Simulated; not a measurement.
# NdBPd3, a composed functional: a self-consistent calculation at fixed positions

Program: an electronic-structure code (development build), plane waves with its own PAW datasets. The cell is a known structure type with other elements put in, then strained and with its atoms displaced. It was generated, and needn't be a real material.

## Input

Lengths are in Å, energies in eV and positions fractional. Keys for the starting density, mixing and convergence are left out.

```yaml
crystal:
  lattice:
    - [4.278178, 0.005059, 0.006048]
    - [0.005059, 4.288008, 0.004375]
    - [0.006048, 0.004375, 4.28109]
  atoms:
    - { symbol: Nd, position: [0.013422, 0.96344, 0.016183] }
    - { symbol: B, position: [0.496619, 0.525252, 0.500544] }
    - { symbol: Pd, position: [0.008674, 0.520275, 0.486514] }
    - { symbol: Pd, position: [0.507402, 0.014747, 0.503322] }
    - { symbol: Pd, position: [0.503278, 0.524517, 0.995274] }
kpoints:
  mp_grid: { grid: [4, 4, 4], shift: [0.0, 0.0, 0.0] }
magnetization:
  spin_polarized: false
scf:
  occupations: { method: tetrahedron }
hamiltonian:
  pseudopotentials: { kind: paw }
  xc: { exchange: r2scan, correlation: pbesol }
basis:
  ecutwfc: 500
```

## Result

- Free energy: -28494.1511 eV per cell, -5698.8302 eV per atom (its zero depends on the PAW datasets)
- Valence electrons: 71
- k-points at the start of the run: 36
- Spin: not polarised

Electrons near each atom are the smooth valence density's integral over a sphere (radii in Å: Nd 1.40, B 1.15, Pd 1.40). The spheres may overlap, only waves up to 11 Å⁻¹ are summed, and the values aren't ionic charges.

| Atom | Electrons |
|---|---|
| Nd 1 | 11.61 |
| B 2 | 3.17 |
| Pd 3 | 17.58 |
| Pd 4 | 17.54 |
| Pd 5 | 17.57 |

Long-wave Fourier components of the smooth valence density, as its integral over the cell times exp(-iG·r), in electrons:

| h k l | d, Å | Re | Im |
|---|---|---|---|
| 0 1 0 | 4.288 | -7.18 | 5.19 |
| 0 0 1 | 4.281 | -7.20 | -1.44 |
| 1 0 0 | 4.278 | -7.23 | -0.65 |
| 0 1 1 | 3.033 | -3.72 | 2.93 |
| 1 1 0 | 3.032 | -3.73 | 2.52 |
| 1 0 1 | 3.030 | -3.96 | -2.47 |
| 0 1 -1 | 3.026 | -4.23 | 2.48 |
| 1 -1 0 | 3.025 | -4.21 | -1.64 |
| 1 0 -1 | 3.022 | -3.70 | 2.10 |
| 1 1 1 | 2.478 | 33.0 | -3.56 |
| 1 -1 1 | 2.471 | 32.5 | 1.20 |
| 1 1 -1 | 2.470 | 32.4 | -4.37 |
| 1 -1 -1 | 2.470 | 33.0 | 0.32 |
| 0 2 0 | 2.144 | 27.6 | -4.60 |

This state isn't known to be the ground state.
